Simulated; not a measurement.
# Bi4Se4Te2, PBEsol: a self-consistent calculation at fixed positions

Program: an electronic-structure code (development build), plane waves with its own PAW datasets. The cell is a slab in vacuum. It was generated, and needn't be a real material.

## Input

Lengths are in Å, energies in eV and positions fractional. Keys for the starting density, mixing and convergence are left out.

```yaml
crystal:
  lattice:
    - [10.434358, 0.0, 0.0]
    - [0.93445, -4.179639, 0.0]
    - [0.0, 0.0, 23.52963512]
  atoms:
    - { symbol: Bi, position: [0.171073, 0.150236, 0.48106141] }
    - { symbol: Bi, position: [0.123235, 0.684982, 0.63875343] }
    - { symbol: Bi, position: [0.800166, 0.342928, 0.36124657] }
    - { symbol: Bi, position: [0.764606, 0.869728, 0.51116423] }
    - { symbol: Se, position: [0.619111, 0.458247, 0.450592] }
    - { symbol: Se, position: [0.581238, 0.921263, 0.60979908] }
    - { symbol: Se, position: [0.343531, 0.063258, 0.39277472] }
    - { symbol: Se, position: [0.31607, 0.58641, 0.53844459] }
    - { symbol: Te, position: [0.97053, 0.770205, 0.42504374] }
    - { symbol: Te, position: [0.949682, 0.279482, 0.57688747] }
kpoints:
  mp_grid: { grid: [2, 4, 1], shift: [0.5, 0.5, 0.0] }
magnetization:
  spin_polarized: false
scf:
  occupations: { method: fermi_dirac }
  lower_state_search: "off"
hamiltonian:
  pseudopotentials: { kind: paw }
  xc: pbesol
efield:
  axis: 3
  dipole_correction: true
  amplitude: -0.241
basis:
  ecutwfc: 420
```

## Result

- Free energy: -84464.8099 eV per cell, -8446.4810 eV per atom (its zero depends on the PAW datasets)
- Energy extrapolated to zero smearing: -84464.6597 eV per cell
- Valence electrons: 156
- k-points at the start of the run: 4
- Spin: not polarised

Electrons near each atom are the smooth valence density's integral over a sphere (radii in Å: Bi 1.40, Se 1.40, Te 1.40). The spheres may overlap, only waves up to 11 Å⁻¹ are summed, and the values aren't ionic charges.

| Atom | Electrons |
|---|---|
| Bi 1 | 12.70 |
| Bi 2 | 12.63 |
| Bi 3 | 12.67 |
| Bi 4 | 12.68 |
| Se 5 | 14.77 |
| Se 6 | 14.63 |
| Se 7 | 14.71 |
| Se 8 | 14.71 |
| Te 9 | 14.08 |
| Te 10 | 14.03 |

Long-wave Fourier components of the smooth valence density, as its integral over the cell times exp(-iG·r), in electrons:

| h k l | d, Å | Re | Im |
|---|---|---|---|
| 0 0 1 | 23.530 | -132 | -1.30 |
| 0 0 2 | 11.765 | 73.6 | 2.78 |
| 1 0 0 | 10.183 | 11.8 | 3.65 |
| 1 0 1 | 9.345 | -1.26 | -0.38 |
| 1 0 -1 | 9.345 | -16.6 | -4.77 |
| 0 0 3 | 7.843 | -12.9 | -4.23 |
| 1 0 2 | 7.699 | -5.42 | -2.46 |
| 1 0 -2 | 7.699 | 10.9 | 2.70 |
| 1 0 3 | 6.214 | 3.54 | 3.18 |
| 1 0 -3 | 6.214 | -0.12 | 0.96 |
| 0 0 4 | 5.882 | -23.1 | 5.11 |
| 1 0 4 | 5.094 | 1.99 | -2.35 |
| 1 0 -4 | 5.094 | -5.71 | -3.48 |
| 2 0 0 | 5.091 | -10.6 | -2.56 |

This state isn't known to be the ground state.
